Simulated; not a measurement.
# Cu2La2Se2O2, r2SCAN +U: a self-consistent calculation at fixed positions

Program: an electronic-structure code (development build), plane waves with its own PAW datasets. The cell is strained, with displaced atoms. It was generated, and needn't be a real material.

## Input

Lengths are in Å, energies in eV and positions fractional. Keys for the starting density, mixing and convergence are left out.

```yaml
crystal:
  lattice:
    - [4.014744, 0.000676, 0.002481]
    - [0.000676, 4.016245, -0.00068]
    - [0.005366, -0.001472, 8.69012]
  atoms:
    - { symbol: Cu, position: [0.267676, 0.763196, 0.51941] }
    - { symbol: Cu, position: [0.719446, 0.229848, 0.525782] }
    - { symbol: La, position: [0.247656, 0.257044, 0.136947] }
    - { symbol: La, position: [0.757862, 0.725502, 0.848873] }
    - { symbol: Se, position: [0.290967, 0.247232, 0.673938] }
    - { symbol: Se, position: [0.707258, 0.783475, 0.327241] }
    - { symbol: O, position: [0.247069, 0.789048, 0.986081] }
    - { symbol: O, position: [0.73036, 0.276378, 0.976095] }
kpoints:
  mp_grid: { grid: [5, 5, 2], shift: [0.5, 0.5, 0.5] }
magnetization:
  spin_polarized: true
scf:
  occupations: { method: fermi_dirac, width: 0.0341 }
hamiltonian:
  pseudopotentials: { kind: paw }
  xc: r2scan
  hubbard:
    projectors: all-electron-ortho-atomic
    sites: [{ species: Cu, l: d, u: 5.79, j: 0.52 }]
    double_counting: amf
basis:
  ecutwfc: 500
```

## Result

- Free energy: -37896.8315 eV per cell, -4737.1039 eV per atom (its zero depends on the PAW datasets)
- Energy extrapolated to zero smearing: -37896.8315 eV per cell
- Valence electrons: 104
- k-points at the start of the run: 25
- Spin: collinear, with every site's spin moment under 0.01 μB

Electrons near each atom are the smooth valence density's integral over a sphere (radii in Å: Cu 1.40, La 1.40, Se 1.40, O 0.95). The spheres may overlap, only waves up to 11 Å⁻¹ are summed, and the values aren't ionic charges.

| Atom | Electrons |
|---|---|
| Cu 1 | 18.61 |
| Cu 2 | 18.75 |
| La 3 | 8.21 |
| La 4 | 8.43 |
| Se 5 | 15.44 |
| Se 6 | 15.19 |
| O 7 | 5.76 |
| O 8 | 5.79 |

Long-wave Fourier components of the smooth valence density, as its integral over the cell times exp(-iG·r), in electrons:

| h k l | d, Å | Re | Im |
|---|---|---|---|
| 0 0 1 | 8.690 | -26.9 | 7.17 |
| 0 0 2 | 4.345 | 24.1 | -6.85 |
| 0 1 0 | 4.016 | 5.53 | -0.26 |
| 1 0 0 | 4.015 | -11.7 | -0.21 |
| 1 0 1 | 3.646 | 19.0 | -0.73 |
| 0 1 -1 | 3.646 | -18.8 | 1.56 |
| 0 1 1 | 3.645 | 9.25 | -2.66 |
| 1 0 -1 | 3.643 | -4.29 | 0.29 |
| 1 0 2 | 2.950 | -25.7 | -0.11 |
| 0 1 -2 | 2.950 | 27.7 | -0.38 |
| 0 1 2 | 2.949 | -23.5 | 0.43 |
| 1 0 -2 | 2.947 | 22.7 | -2.38 |
| 0 0 3 | 2.897 | -3.41 | 13.9 |
| 1 1 0 | 2.840 | 8.19 | 2.17 |

This state isn't known to be the ground state.
